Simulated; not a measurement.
# Y2Cs2S6Zn2, PBE: a self-consistent calculation at fixed positions

Program: an electronic-structure code (development build), plane waves with its own PAW datasets. The cell is a known structure type with other elements put in, then strained and with its atoms displaced. It was generated, and needn't be a real material.

## Input

Lengths are in Å, energies in eV and positions fractional. Keys for the starting density, mixing and convergence are left out.

```yaml
crystal:
  lattice:
    - [4.068034, 0.092735, -0.032683]
    - [1.855872, -7.396944, 0.132577]
    - [0.0862, 0.20446, -10.179095]
  atoms:
    - { symbol: "Y", position: [0.985341, 0.983863, 0.994129] }
    - { symbol: "Y", position: [0.911843, 0.003667, 0.494192] }
    - { symbol: Cs, position: [0.786605, 0.520399, 0.726882] }
    - { symbol: Cs, position: [0.233868, 0.481684, 0.246495] }
    - { symbol: S, position: [0.398773, 0.212443, 0.947019] }
    - { symbol: S, position: [0.64662, 0.7466, 0.452164] }
    - { symbol: S, position: [0.600194, 0.77755, 0.076874] }
    - { symbol: S, position: [0.362556, 0.28331, 0.563855] }
    - { symbol: S, position: [0.05746, 0.862095, 0.72273] }
    - { symbol: S, position: [0.949932, 0.096327, 0.270544] }
    - { symbol: Zn, position: [0.490705, 0.036209, 0.770277] }
    - { symbol: Zn, position: [0.529591, 0.903464, 0.230367] }
kpoints:
  mp_grid: { grid: [5, 3, 2], shift: [0.0, 0.0, 0.0] }
magnetization:
  spin_polarized: false
scf:
  occupations: { method: fermi_dirac }
  lower_state_search: "off"
hamiltonian:
  pseudopotentials: { kind: paw }
  xc: pbe
basis:
  ecutwfc: 420
```

## Result

- Free energy: -31103.1816 eV per cell, -2591.9318 eV per atom (its zero depends on the PAW datasets)
- Energy extrapolated to zero smearing: -31103.1816 eV per cell
- Valence electrons: 100
- k-points at the start of the run: 16
- Spin: not polarised

Electrons near each atom are the smooth valence density's integral over a sphere (radii in Å: Y 1.40, Cs 1.40, S 1.32, Zn 1.40). The spheres may overlap, only waves up to 11 Å⁻¹ are summed, and the values aren't ionic charges.

| Atom | Electrons |
|---|---|
| Y 1 | 8.90 |
| Y 2 | 9.04 |
| Cs 3 | 6.74 |
| Cs 4 | 6.71 |
| S 5 | 5.44 |
| S 6 | 5.36 |
| S 7 | 5.97 |
| S 8 | 5.26 |
| S 9 | 5.42 |
| S 10 | 5.47 |
| Zn 11 | 11.40 |
| Zn 12 | 12.05 |

Long-wave Fourier components of the smooth valence density, as its integral over the cell times exp(-iG·r), in electrons:

| h k l | d, Å | Re | Im |
|---|---|---|---|
| 0 0 1 | 10.172 | -0.21 | -0.34 |
| 0 1 0 | 7.433 | 32.9 | 5.78 |
| 0 1 -1 | 6.118 | -2.59 | 0.28 |
| 0 1 1 | 5.891 | 12.6 | 0.97 |
| 0 0 2 | 5.086 | -10.9 | -2.72 |
| 0 1 -2 | 4.277 | -2.28 | -7.39 |
| 0 1 2 | 4.122 | 5.69 | -0.05 |
| 1 0 0 | 3.967 | -8.65 | 5.39 |
| 1 1 0 | 3.875 | -12.2 | 3.83 |
| 1 0 1 | 3.728 | -3.74 | -3.22 |
| 0 2 0 | 3.716 | 19.8 | 6.57 |
| 1 0 -1 | 3.665 | -3.63 | -4.06 |
| 1 1 1 | 3.626 | -6.04 | -3.58 |
| 1 1 -1 | 3.616 | 1.12 | -1.13 |

This state isn't known to be the ground state.
